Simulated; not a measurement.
# F6CrHg, r2SCAN with spin-orbit coupling: a self-consistent calculation at fixed positions

Program: an electronic-structure code (development build), plane waves with its own PAW datasets. The cell is a crystal's, with a point defect. It was generated, and needn't be a real material.

## Input

Lengths are in Å, energies in eV and positions fractional. Keys for the starting density, mixing and convergence are left out.

```yaml
crystal:
  lattice:
    - [4.981454, 0.001281, 0.001853]
    - [-2.489618, 4.31217, 0.005275]
    - [0.000979, -2.868564, 4.608383]
  atoms:
    - { symbol: F, position: [0.2346, 0.861643, 0.783882] }
    - { symbol: F, position: [0.941242, 0.153283, 0.788641] }
    - { symbol: F, position: [0.617237, 0.557151, 0.795178] }
    - { symbol: Cr, position: [0.777488, 0.129275, 0.204242] }
    - { symbol: F, position: [0.085288, 0.840529, 0.213028] }
    - { symbol: F, position: [0.372452, 0.437792, 0.220958] }
    - { symbol: F, position: [0.978497, 0.989687, 0.985808] }
    - { symbol: Hg, position: [0.508522, 0.007482, 0.510341] }
kpoints:
  mp_grid: { grid: [5, 5, 4], shift: [0.0, 0.5, 0.0] }
magnetization:
  noncollinear: true
  spin_orbit: true
scf:
  occupations: { method: fermi_dirac }
hamiltonian:
  pseudopotentials: { kind: paw_fr }
  xc: r2scan
basis:
  ecutwfc: 500
```

## Result

- Free energy: -22026.1251 eV per cell, -2753.2656 eV per atom (its zero depends on the PAW datasets)
- Energy extrapolated to zero smearing: -22026.0460 eV per cell
- Valence electrons: 76
- k-points at the start of the run: 51
- Spin: spinor wavefunctions, with every site's spin moment under 0.01 μB

Electrons near each atom are the smooth valence density's integral over a sphere (radii in Å: F 0.96, Cr 1.40, Hg 1.40). The spheres may overlap, only waves up to 11 Å⁻¹ are summed, and the values aren't ionic charges.

| Atom | Electrons |
|---|---|
| F 1 | 6.68 |
| F 2 | 6.65 |
| F 3 | 6.66 |
| Cr 4 | 13.66 |
| F 5 | 6.64 |
| F 6 | 6.64 |
| F 7 | 6.75 |
| Hg 8 | 18.69 |

Long-wave Fourier components of the smooth valence density, as its integral over the cell times exp(-iG·r), in electrons:

| h k l | d, Å | Re | Im |
|---|---|---|---|
| 0 0 1 | 4.612 | 0.68 | -3.15 |
| 1 0 0 | 4.122 | -4.61 | 4.80 |
| 1 -1 0 | 4.118 | -6.78 | 4.83 |
| 0 1 -1 | 4.114 | -0.86 | 1.65 |
| 0 1 0 | 3.665 | 26.3 | -3.14 |
| 1 -1 1 | 3.659 | 25.2 | 3.98 |
| 1 0 -1 | 3.658 | 18.7 | 2.96 |
| 1 0 1 | 2.702 | 19.0 | 0.47 |
| 1 -1 -1 | 2.700 | 12.2 | -0.72 |
| 0 1 -2 | 2.695 | 14.3 | 4.57 |
| 1 1 -1 | 2.491 | 0.36 | 2.71 |
| 2 -1 0 | 2.491 | -2.99 | 0.02 |
| 1 -2 1 | 2.490 | 2.21 | 4.91 |
| 0 1 1 | 2.332 | -8.63 | -1.12 |

A later search on this cell and these settings reached a state 327 meV per atom lower, so the state above isn't the ground state.
